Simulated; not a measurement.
# Pb4Ti4O12F, r2SCAN: a self-consistent calculation at fixed positions

Program: an electronic-structure code (development build), plane waves with its own PAW datasets. The cell is a crystal's, with a point defect. It was generated, and needn't be a real material.

## Input

Lengths are in Å, energies in eV and positions fractional. Keys for the starting density, mixing and convergence are left out.

```yaml
crystal:
  lattice:
    - [8.051761, 4.076522, 0.008826]
    - [0.059702, 8.03364, 0.016414]
    - [0.000326, 0.008653, 4.326703]
  atoms:
    - { symbol: Pb, position: [0.003071, 0.010211, 0.987958] }
    - { symbol: Pb, position: [0.00471, 0.508464, 0.981343] }
    - { symbol: Pb, position: [0.503698, 0.249013, 0.009541] }
    - { symbol: Pb, position: [0.502676, 0.757888, 0.997481] }
    - { symbol: Ti, position: [0.263782, 0.132814, 0.529438] }
    - { symbol: Ti, position: [0.251484, 0.625605, 0.545032] }
    - { symbol: Ti, position: [0.752973, 0.376608, 0.541995] }
    - { symbol: Ti, position: [0.73339, 0.880006, 0.532318] }
    - { symbol: O, position: [0.238741, 0.111012, 0.101258] }
    - { symbol: O, position: [0.249519, 0.628269, 0.097864] }
    - { symbol: O, position: [0.74767, 0.376974, 0.110388] }
    - { symbol: O, position: [0.75069, 0.866886, 0.112035] }
    - { symbol: O, position: [0.252461, 0.375966, 0.62842] }
    - { symbol: O, position: [0.25348, 0.883972, 0.617203] }
    - { symbol: O, position: [0.7453, 0.127069, 0.609448] }
    - { symbol: O, position: [0.738842, 0.630716, 0.595717] }
    - { symbol: O, position: [0.006513, 0.24503, 0.644587] }
    - { symbol: O, position: [0.981187, 0.766069, 0.567935] }
    - { symbol: O, position: [0.498902, 0.0066, 0.610972] }
    - { symbol: O, position: [0.501507, 0.488566, 0.608727] }
    - { symbol: F, position: [0.975148, 0.774976, 0.232563] }
kpoints:
  mp_grid: { grid: [3, 3, 4], shift: [0.0, 0.0, 0.5] }
magnetization:
  spin_polarized: false
scf:
  occupations: { method: fermi_dirac, width: 0.0551 }
  lower_state_search: "off"
hamiltonian:
  pseudopotentials: { kind: paw }
  xc: r2scan
basis:
  ecutwfc: 500
```

## Result

- Free energy: -65342.9601 eV per cell, -3111.5695 eV per atom (its zero depends on the PAW datasets)
- Energy extrapolated to zero smearing: -65342.9369 eV per cell
- Valence electrons: 183
- k-points at the start of the run: 18
- Spin: not polarised

Electrons near each atom are the smooth valence density's integral over a sphere (radii in Å: Pb 1.40, Ti 1.40, O 0.95, F 0.96). The spheres may overlap, only waves up to 11 Å⁻¹ are summed, and the values aren't ionic charges.

| Atom | Electrons |
|---|---|
| Pb 1 | 11.84 |
| Pb 2 | 11.82 |
| Pb 3 | 11.75 |
| Pb 4 | 11.76 |
| Ti 5 | 11.51 |
| Ti 6 | 11.15 |
| Ti 7 | 11.37 |
| Ti 8 | 11.78 |
| O 9 | 5.64 |
| O 10 | 5.63 |
| O 11 | 5.64 |
| O 12 | 5.70 |
| O 13 | 5.71 |
| O 14 | 5.65 |
| O 15 | 5.67 |
| O 16 | 5.70 |
| O 17 | 5.67 |
| O 18 | 5.78 |
| O 19 | 5.76 |
| O 20 | 5.67 |
| F 21 | 6.93 |

Long-wave Fourier components of the smooth valence density, as its integral over the cell times exp(-iG·r), in electrons:

| h k l | d, Å | Re | Im |
|---|---|---|---|
| 1 0 0 | 8.021 | 4.17 | 1.39 |
| 1 1 0 | 7.226 | -1.84 | 6.14 |
| 0 1 0 | 7.140 | 2.77 | 5.73 |
| 2 1 0 | 4.482 | 0.67 | 4.63 |
| 1 -1 0 | 4.421 | 2.17 | -5.73 |
| 0 0 1 | 4.327 | -10.1 | 17.2 |
| 1 2 0 | 4.016 | -23.0 | -3.54 |
| 2 0 0 | 4.011 | -11.5 | -0.43 |
| 1 0 1 | 3.808 | 5.66 | -6.62 |
| 1 0 -1 | 3.808 | 0.72 | 3.20 |
| 1 1 1 | 3.718 | 8.78 | -1.30 |
| 0 1 1 | 3.706 | 7.97 | -1.39 |
| 1 1 -1 | 3.706 | -5.40 | -1.07 |
| 0 1 -1 | 3.695 | -8.15 | 2.08 |

This state isn't known to be the ground state.
